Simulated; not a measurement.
# Ni2F4, a composed functional: a self-consistent calculation at fixed positions

Program: an electronic-structure code (development build), plane waves with its own PAW datasets. The cell is strained, with displaced atoms. It was generated, and needn't be a real material.

## Input

Lengths are in Å, energies in eV and positions fractional. Keys for the starting density, mixing and convergence are left out.

```yaml
crystal:
  lattice:
    - [4.682614, -0.050727, 0.036372]
    - [-0.050727, 4.733094, -0.023675]
    - [0.024121, -0.015701, 2.983252]
  atoms:
    - { symbol: Ni, position: [0.997792, 0.00666, 0.996992], spin: 2.0 }
    - { symbol: Ni, position: [0.500793, 0.507732, 0.489871], spin: -2.0 }
    - { symbol: F, position: [0.298401, 0.302066, 0.003007] }
    - { symbol: F, position: [0.216257, 0.796085, 0.51394] }
    - { symbol: F, position: [0.699731, 0.691674, 0.001681] }
    - { symbol: F, position: [0.814735, 0.198337, 0.49344] }
kpoints:
  mp_grid: { grid: [2, 2, 4], shift: [0, 0, 0] }
magnetization:
  spin_polarized: true
scf:
  occupations: { method: fermi_dirac }
hamiltonian:
  pseudopotentials: { kind: paw }
  xc: { preset: r2scan0, exx: 0.121 }
basis:
  ecutwfc: 500
```

## Result

The hybrid ran on the mesh above. Its free energy and density were then corrected to a 4×4×6 mesh, by adding the change that an r2SCAN run showed between the two meshes.

- Free energy: -14929.2466 eV per cell, -2488.2078 eV per atom (its zero depends on the PAW datasets)
- Valence electrons: 64
- k-points at the start of the run: 12
- Spin: collinear
- Total spin moment of the cell: about 0.0 μB

Electrons near each atom are the smooth valence density's integral over a sphere (radii in Å: Ni 1.38, F 0.96). The spheres may overlap, only waves up to 11 Å⁻¹ are summed, and the values aren't ionic charges. The spin moments are the program's own, from other spheres that don't overlap.

| Atom | Electrons | Spin moment, μB |
|---|---|---|
| Ni 1 | 17.63 | 1.73 |
| Ni 2 | 17.73 | -1.73 |
| F 3 | 6.79 | -0.03 |
| F 4 | 6.78 | 0.02 |
| F 5 | 6.80 | -0.04 |
| F 6 | 6.79 | 0.04 |

Long-wave Fourier components of the smooth valence density, as its integral over the cell times exp(-iG·r), in electrons:

| h k l | d, Å | Re | Im |
|---|---|---|---|
| 0 1 0 | 4.732 | -0.48 | 0.09 |
| 1 0 0 | 4.681 | -0.03 | -0.13 |
| 1 -1 0 | 3.364 | 30.2 | 2.33 |
| 1 1 0 | 3.293 | 30.1 | -2.28 |
| 0 0 1 | 2.983 | 0.04 | -0.51 |
| 0 1 -1 | 2.535 | 18.9 | -2.35 |
| 1 0 1 | 2.534 | 19.2 | 1.45 |
| 0 1 1 | 2.512 | 17.6 | -0.09 |
| 1 0 -1 | 2.498 | 17.9 | -0.69 |
| 0 2 0 | 2.366 | 8.73 | -2.72 |
| 2 0 0 | 2.341 | 8.54 | 1.60 |
| 1 -1 1 | 2.253 | 16.7 | -1.70 |
| 1 1 1 | 2.215 | -15.8 | 0.62 |
| 1 -1 -1 | 2.212 | 15.7 | 0.02 |

This state isn't known to be the ground state.
